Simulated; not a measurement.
# HgLu2, r2SCAN: a self-consistent calculation at fixed positions

Program: an electronic-structure code (development build), plane waves with its own PAW datasets. The cell is a known structure type with other elements put in, at an estimated volume. It was generated, and needn't be a real material.

## Input

Lengths are in Å, energies in eV and positions fractional. Keys for the starting density, mixing and convergence are left out.

```yaml
crystal:
  lattice:
    - [1.182884, -3.637307, 0.0]
    - [0.0, 2.010994, -3.253481]
    - [6.183702, 0.0, 0.0]
  atoms:
    - { symbol: Hg, position: [0.0, 0.0, 0.0] }
    - { symbol: Lu, position: [0.5, 0.75, 0.75] }
    - { symbol: Lu, position: [0.5, 0.25, 0.25] }
kpoints:
  mp_grid: { grid: [6, 6, 3], shift: [0.0, 0.0, 0.5] }
magnetization:
  spin_polarized: false
scf:
  occupations: { method: fermi_dirac }
  lower_state_search: "off"
hamiltonian:
  pseudopotentials: { kind: paw }
  xc: r2scan
basis:
  ecutwfc: 500
```

## Result

- Free energy: -43313.7061 eV per cell, -14437.9020 eV per atom (its zero depends on the PAW datasets)
- Energy extrapolated to zero smearing: -43313.6550 eV per cell
- Valence electrons: 70
- k-points at the start of the run: 34
- Spin: not polarised

Electrons near each atom are the smooth valence density's integral over a sphere (radii in Å: Hg 1.40, Lu 1.40). The spheres may overlap, only waves up to 11 Å⁻¹ are summed, and the values aren't ionic charges.

| Atom | Electrons |
|---|---|
| Hg 1 | 19.30 |
| Lu 2 | 23.05 |
| Lu 3 | 23.05 |

Long-wave Fourier components of the smooth valence density, as its integral over the cell times exp(-iG·r), in electrons:

| h k l | d, Å | Re | Im |
|---|---|---|---|
| 0 0 1 | 5.776 | 17.4 | 0.00 |
| 0 1 0 | 3.253 | 13.2 | 0.00 |
| 1 0 1 | 3.253 | 13.3 | 0.00 |
| 1 -1 0 | 3.253 | 13.2 | 0.00 |
| 0 1 1 | 3.094 | -22.1 | 0.00 |
| 1 -1 1 | 3.094 | -22.1 | 0.00 |
| 1 0 0 | 3.094 | -22.1 | 0.00 |
| 0 0 2 | 2.888 | -21.5 | 0.00 |
| 0 1 -1 | 2.631 | 42.6 | 0.00 |
| 1 0 2 | 2.631 | 42.6 | 0.00 |
| 1 -1 -1 | 2.631 | 42.6 | 0.00 |
| 0 1 2 | 2.394 | 9.71 | 0.00 |
| 1 -1 2 | 2.394 | 9.71 | 0.00 |
| 1 0 -1 | 2.394 | 9.71 | 0.00 |

This state isn't known to be the ground state.
